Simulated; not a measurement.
# Y2Cd2Cs2Se6, r2SCAN: a self-consistent calculation at fixed positions

Program: an electronic-structure code (development build), plane waves with its own PAW datasets. The cell is a known structure type with other elements put in, at an estimated volume. It was generated, and needn't be a real material.

## Input

Lengths are in Å, energies in eV and positions fractional. Keys for the starting density, mixing and convergence are left out.

```yaml
crystal:
  lattice:
    - [4.416912, 0.0, 0.0]
    - [2.208456, -7.930171, 0.0]
    - [0.0, 0.0, -11.498084]
  atoms:
    - { symbol: "Y", position: [0.0, 0.0, 0.0] }
    - { symbol: "Y", position: [0.0, 0.0, 0.5] }
    - { symbol: Cd, position: [0.45987, 0.08026, 0.75] }
    - { symbol: Cd, position: [0.54013, 0.91974, 0.25] }
    - { symbol: Cs, position: [0.74216, 0.51568, 0.75] }
    - { symbol: Cs, position: [0.25784, 0.48432, 0.25] }
    - { symbol: Se, position: [0.06045, 0.8791, 0.75] }
    - { symbol: Se, position: [0.93955, 0.1209, 0.25] }
    - { symbol: Se, position: [0.37639, 0.24722, 0.94648] }
    - { symbol: Se, position: [0.62361, 0.75278, 0.44648] }
    - { symbol: Se, position: [0.62361, 0.75278, 0.05352] }
    - { symbol: Se, position: [0.37639, 0.24722, 0.55352] }
kpoints:
  mp_grid: { grid: [4, 3, 2], shift: [0.5, 0.0, 0.0] }
magnetization:
  spin_polarized: false
scf:
  occupations: { method: fermi_dirac }
  lower_state_search: "off"
hamiltonian:
  pseudopotentials: { kind: paw }
  xc: r2scan
basis:
  ecutwfc: 500
```

## Result

- Free energy: -68515.4850 eV per cell, -5709.6238 eV per atom (its zero depends on the PAW datasets)
- Energy extrapolated to zero smearing: -68515.4850 eV per cell
- Valence electrons: 176
- k-points at the start of the run: 12
- Spin: not polarised

Electrons near each atom are the smooth valence density's integral over a sphere (radii in Å: Y 1.40, Cd 1.40, Cs 1.40, Se 1.40). The spheres may overlap, only waves up to 11 Å⁻¹ are summed, and the values aren't ionic charges.

| Atom | Electrons |
|---|---|
| Y 1 | 8.62 |
| Y 2 | 8.62 |
| Cd 3 | 18.75 |
| Cd 4 | 18.75 |
| Cs 5 | 6.69 |
| Cs 6 | 6.69 |
| Se 7 | 15.10 |
| Se 8 | 15.10 |
| Se 9 | 15.06 |
| Se 10 | 15.06 |
| Se 11 | 15.06 |
| Se 12 | 15.06 |

Long-wave Fourier components of the smooth valence density, as its integral over the cell times exp(-iG·r), in electrons:

| h k l | d, Å | Re | Im |
|---|---|---|---|
| 0 1 0 | 7.930 | 59.7 | 0.00 |
| 0 1 1 | 6.528 | 15.4 | 0.00 |
| 0 1 -1 | 6.528 | -15.4 | 0.00 |
| 0 0 2 | 5.749 | -14.7 | 0.00 |
| 0 1 2 | 4.655 | -22.1 | 0.00 |
| 0 1 -2 | 4.655 | -22.1 | 0.00 |
| 1 0 0 | 4.255 | -30.7 | 0.00 |
| 1 1 0 | 4.255 | -30.7 | 0.00 |
| 1 0 1 | 3.990 | 19.8 | 0.00 |
| 1 0 -1 | 3.990 | -19.8 | 0.00 |
| 1 1 1 | 3.990 | -19.8 | 0.00 |
| 1 1 -1 | 3.990 | 19.8 | 0.00 |
| 0 2 0 | 3.965 | -10.6 | 0.00 |
| 0 2 1 | 3.748 | 3.24 | 0.00 |

This state isn't known to be the ground state.
